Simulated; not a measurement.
# NBrSr2, PBE: a self-consistent calculation at fixed positions

Program: an electronic-structure code (development build), plane waves with its own PAW datasets. The cell is a known structure type with other elements put in, at an estimated volume. It was generated, and needn't be a real material.

## Input

Lengths are in Å, energies in eV and positions fractional. Keys for the starting density, mixing and convergence are left out.

```yaml
crystal:
  lattice:
    - [2.005212, 3.473123, 0.0]
    - [-2.005212, 3.473123, 0.0]
    - [0.0, -2.315415, 7.184133]
  atoms:
    - { symbol: "N", position: [0.5, 0.5, 0.5] }
    - { symbol: Br, position: [0.0, 0.0, 0.0] }
    - { symbol: Sr, position: [0.2308, 0.2308, 0.6924] }
    - { symbol: Sr, position: [0.7692, 0.7692, 0.3076] }
kpoints:
  mp_grid: { grid: [5, 5, 3], shift: [0.5, 0.5, 0.5] }
magnetization:
  spin_polarized: false
scf:
  occupations: { method: fermi_dirac }
  lower_state_search: "off"
hamiltonian:
  pseudopotentials: { kind: paw }
  xc: pbe
basis:
  ecutwfc: 420
```

## Result

- Free energy: -10260.6984 eV per cell, -2565.1746 eV per atom (its zero depends on the PAW datasets)
- Energy extrapolated to zero smearing: -10260.6983 eV per cell
- Valence electrons: 32
- k-points at the start of the run: 24
- Spin: not polarised

Electrons near each atom are the smooth valence density's integral over a sphere (radii in Å: N 1.02, Br 1.40, Sr 1.40). The spheres may overlap, only waves up to 11 Å⁻¹ are summed, and the values aren't ionic charges.

| Atom | Electrons |
|---|---|
| N 1 | 4.62 |
| Br 2 | 6.16 |
| Sr 3 | 8.09 |
| Sr 4 | 8.09 |

Long-wave Fourier components of the smooth valence density, as its integral over the cell times exp(-iG·r), in electrons:

| h k l | d, Å | Re | Im |
|---|---|---|---|
| 0 0 1 | 7.184 | -4.94 | 0.00 |
| 0 0 2 | 3.592 | -0.49 | 0.00 |
| 1 0 0 | 3.429 | 0.89 | 0.00 |
| 0 1 0 | 3.429 | 0.89 | 0.00 |
| 1 1 -1 | 3.429 | 0.89 | 0.00 |
| 1 0 -1 | 3.306 | -2.82 | 0.00 |
| 0 1 -1 | 3.306 | -2.82 | 0.00 |
| 1 1 0 | 3.306 | -2.82 | 0.00 |
| 1 0 1 | 2.919 | 14.2 | 0.00 |
| 0 1 1 | 2.919 | 14.2 | 0.00 |
| 1 1 -2 | 2.919 | 14.2 | 0.00 |
| 0 1 -2 | 2.704 | 3.79 | 0.00 |
| 1 0 -2 | 2.704 | 3.79 | 0.00 |
| 1 1 1 | 2.704 | 3.79 | 0.00 |

This state isn't known to be the ground state.
